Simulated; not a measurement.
# Al6Ni4La2, a composed functional: a self-consistent calculation at fixed positions

Program: an electronic-structure code (development build), plane waves with its own PAW datasets. The cell is a crystal's, with a point defect. It was generated, and needn't be a real material.

## Input

Lengths are in Å, energies in eV and positions fractional. Keys for the starting density, mixing and convergence are left out.

```yaml
crystal:
  lattice:
    - [5.170011, 3.928139, 0.023587]
    - [5.1553, -3.909036, -0.032637]
    - [0.00457, -0.036871, -5.201937]
  atoms:
    - { symbol: Al, position: [0.454155, 0.885668, 0.752968] }
    - { symbol: Al, position: [0.520172, 0.080751, 0.246428] }
    - { symbol: Al, position: [0.931061, 0.469622, 0.214936] }
    - { symbol: Ni, position: [0.061969, 0.501808, 0.786292] }
    - { symbol: Al, position: [0.204084, 0.185739, 0.016305] }
    - { symbol: Ni, position: [0.798938, 0.78743, 0.495258] }
    - { symbol: Ni, position: [0.794491, 0.797328, 0.998332] }
    - { symbol: Ni, position: [0.168715, 0.213347, 0.499196] }
    - { symbol: Al, position: [0.033053, 0.967111, 0.796233] }
    - { symbol: Al, position: [0.945609, 0.049412, 0.249955] }
    - { symbol: La, position: [0.714842, 0.340096, 0.769632] }
    - { symbol: La, position: [0.321376, 0.659801, 0.257931] }
kpoints:
  mp_grid: { grid: [3, 3, 4], shift: [0.0, 0.0, 0.5] }
magnetization:
  spin_polarized: false
scf:
  occupations: { method: fermi_dirac }
  lower_state_search: "off"
hamiltonian:
  pseudopotentials: { kind: paw }
  xc:
    exchange: { pbe: { weight: 1.0, kappa: 1.2, mu: 0.2282 } }
    correlation: lyp
basis:
  ecutwfc: 420
```

## Result

- Free energy: -39160.6629 eV per cell, -3263.3886 eV per atom (its zero depends on the PAW datasets)
- Energy extrapolated to zero smearing: -39160.5485 eV per cell
- Valence electrons: 112
- k-points at the start of the run: 18
- Spin: not polarised

Electrons near each atom are the smooth valence density's integral over a sphere (radii in Å: Al 1.40, Ni 1.38, La 1.40). The spheres may overlap, only waves up to 11 Å⁻¹ are summed, and the values aren't ionic charges.

| Atom | Electrons |
|---|---|
| Al 1 | 2.21 |
| Al 2 | 2.29 |
| Al 3 | 2.53 |
| Ni 4 | 17.82 |
| Al 5 | 2.82 |
| Ni 6 | 17.73 |
| Ni 7 | 17.93 |
| Ni 8 | 17.90 |
| Al 9 | 2.59 |
| Al 10 | 2.58 |
| La 11 | 8.37 |
| La 12 | 8.23 |

Long-wave Fourier components of the smooth valence density, as its integral over the cell times exp(-iG·r), in electrons:

| h k l | d, Å | Re | Im |
|---|---|---|---|
| 1 0 0 | 6.253 | 30.5 | 10.6 |
| 0 1 0 | 6.231 | -6.84 | 14.0 |
| 0 0 1 | 5.202 | -9.17 | 13.4 |
| 1 1 0 | 5.163 | -41.8 | 8.30 |
| 1 0 -1 | 4.019 | 0.03 | -1.85 |
| 0 1 1 | 4.018 | 2.07 | -1.35 |
| 1 0 1 | 3.979 | -7.46 | 25.8 |
| 0 1 -1 | 3.969 | -13.3 | 26.6 |
| 1 -1 0 | 3.918 | 23.5 | 9.74 |
| 1 1 1 | 3.667 | 5.60 | -1.44 |
| 1 1 -1 | 3.661 | 10.0 | 22.8 |
| 2 1 0 | 3.156 | -43.9 | -3.79 |
| 1 -1 -1 | 3.151 | -17.5 | 10.9 |
| 1 2 0 | 3.147 | -24.3 | -15.3 |

This state isn't known to be the ground state.
